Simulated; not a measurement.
# Zr2Si2S2, HSE06: a self-consistent calculation at fixed positions

Program: an electronic-structure code (development build), plane waves with its own PAW datasets. The cell is a known structure type with other elements put in, then strained and with its atoms displaced. It was generated, and needn't be a real material.

## Input

Lengths are in Å, energies in eV and positions fractional. Keys for the starting density, mixing and convergence are left out.

```yaml
crystal:
  lattice:
    - [3.561444, -0.078598, -0.006174]
    - [-0.078598, 3.487449, -0.004774]
    - [-0.01415, -0.010942, 8.208802]
  atoms:
    - { symbol: Zr, position: [0.025238, 0.503689, 0.242275] }
    - { symbol: Zr, position: [0.536308, 0.013189, 0.738413] }
    - { symbol: Si, position: [0.97625, 0.998573, 0.007791] }
    - { symbol: Si, position: [0.464302, 0.496325, 0.0034] }
    - { symbol: S, position: [0.035864, 0.506452, 0.611814] }
    - { symbol: S, position: [0.5161, 0.02236, 0.37483] }
kpoints:
  mp_grid: { grid: [3, 3, 1], shift: [0, 0, 0] }
magnetization:
  spin_polarized: false
scf:
  occupations: { method: fermi_dirac }
hamiltonian:
  pseudopotentials: { kind: paw }
  xc: hse06
basis:
  ecutwfc: 420
```

## Result

The hybrid ran on the mesh above. Its free energy and density were then corrected to a 5×5×3 mesh, by adding the change that a PBE run showed between the two meshes.

- Free energy: -11456.9761 eV per cell, -1909.4960 eV per atom (its zero depends on the PAW datasets)
- Valence electrons: 44
- k-points at the start of the run: 5
- Spin: not polarised

Electrons near each atom are the smooth valence density's integral over a sphere (radii in Å: Zr 1.40, Si 1.40, S 1.32). The spheres may overlap, only waves up to 11 Å⁻¹ are summed, and the values aren't ionic charges.

| Atom | Electrons |
|---|---|
| Zr 1 | 10.18 |
| Zr 2 | 9.98 |
| Si 3 | 3.81 |
| Si 4 | 3.79 |
| S 5 | 5.43 |
| S 6 | 5.42 |

Long-wave Fourier components of the smooth valence density, as its integral over the cell times exp(-iG·r), in electrons:

| h k l | d, Å | Re | Im |
|---|---|---|---|
| 0 0 1 | 8.209 | -1.36 | -0.61 |
| 0 0 2 | 4.104 | -11.0 | -2.16 |
| 1 0 0 | 3.559 | 0.12 | -0.08 |
| 0 1 0 | 3.485 | -0.12 | -0.78 |
| 1 0 -1 | 3.269 | 2.52 | 8.67 |
| 1 0 1 | 3.261 | -1.14 | -8.58 |
| 0 1 -1 | 3.211 | -0.90 | -8.37 |
| 0 1 1 | 3.204 | -0.31 | 8.81 |
| 0 0 3 | 2.736 | 4.39 | 0.20 |
| 1 0 -2 | 2.693 | 0.92 | 3.66 |
| 1 0 2 | 2.684 | -0.41 | -4.58 |
| 0 1 -2 | 2.660 | -0.64 | -3.66 |
| 0 1 2 | 2.653 | 0.05 | 4.23 |
| 1 -1 0 | 2.547 | -11.9 | 1.83 |

This state isn't known to be the ground state.
